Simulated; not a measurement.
# P2SrV2, PBE +U: a self-consistent calculation at fixed positions

Program: an electronic-structure code (development build), plane waves with its own PAW datasets. The cell is a known structure type with other elements put in, at an estimated volume. It was generated, and needn't be a real material.

## Input

Lengths are in Å, energies in eV and positions fractional. Keys for the starting density, mixing and convergence are left out.

```yaml
crystal:
  lattice:
    - [0.0, 3.90348811, 0.0]
    - [3.90348811, 0.0, 0.0]
    - [1.95174456, 1.95174456, -5.97252316]
  atoms:
    - { symbol: P, position: [0.3525, 0.3525, 0.295] }
    - { symbol: P, position: [0.6475, 0.6475, 0.705] }
    - { symbol: Sr, position: [0.0, 0.0, 0.0] }
    - { symbol: V, position: [0.75, 0.25, 0.5], spin: 2.0 }
    - { symbol: V, position: [0.25, 0.75, 0.5], spin: 2.0 }
kpoints:
  mp_grid: { grid: [5, 5, 3], shift: [0.5, 0.5, 0.5] }
magnetization:
  spin_polarized: true
  magnetic_field: 14.49
scf:
  occupations: { method: cold, width: 0.0661 }
hamiltonian:
  pseudopotentials: { kind: paw }
  xc: pbe
  hubbard:
    projectors: all-electron-ortho-atomic
    sites: [{ species: V, l: d, u_eff: 4.55 }]
basis:
  ecutwfc: 420
```

## Result

- Free energy: -10875.6509 eV per cell, -2175.1302 eV per atom (its zero depends on the PAW datasets)
- Energy extrapolated to zero smearing: -10875.6510 eV per cell
- Valence electrons: 46
- k-points at the start of the run: 24
- Spin: collinear
- Total spin moment of the cell: about 6.0 μB

Electrons near each atom are the smooth valence density's integral over a sphere (radii in Å: P 1.39, Sr 1.40, V 1.40). The spheres may overlap, only waves up to 11 Å⁻¹ are summed, and the values aren't ionic charges. The spin moments are the program's own, from other spheres that don't overlap.

| Atom | Electrons | Spin moment, μB |
|---|---|---|
| P 1 | 5.07 | -0.17 |
| P 2 | 5.07 | -0.17 |
| Sr 3 | 8.04 | 0.05 |
| V 4 | 12.76 | 2.37 |
| V 5 | 12.76 | 2.37 |

Long-wave Fourier components of the smooth valence density, as its integral over the cell times exp(-iG·r), in electrons:

| h k l | d, Å | Re | Im |
|---|---|---|---|
| 0 0 1 | 5.973 | -17.3 | 0.00 |
| 0 1 0 | 3.710 | 2.52 | 0.00 |
| 0 1 1 | 3.710 | 2.52 | 0.00 |
| 1 0 0 | 3.710 | 2.52 | 0.00 |
| 1 0 1 | 3.710 | 2.52 | 0.00 |
| 0 0 2 | 2.986 | 18.2 | 0.00 |
| 0 1 2 | 2.787 | 7.13 | 0.00 |
| 1 0 2 | 2.787 | 7.13 | 0.00 |
| 0 1 -1 | 2.787 | 7.13 | 0.00 |
| 1 0 -1 | 2.787 | 7.13 | 0.00 |
| 1 1 1 | 2.760 | -8.62 | 0.00 |
| 1 -1 0 | 2.760 | -8.61 | 0.00 |
| 1 1 2 | 2.506 | 17.6 | 0.00 |
| 1 1 0 | 2.506 | 17.6 | 0.00 |

This state isn't known to be the ground state.
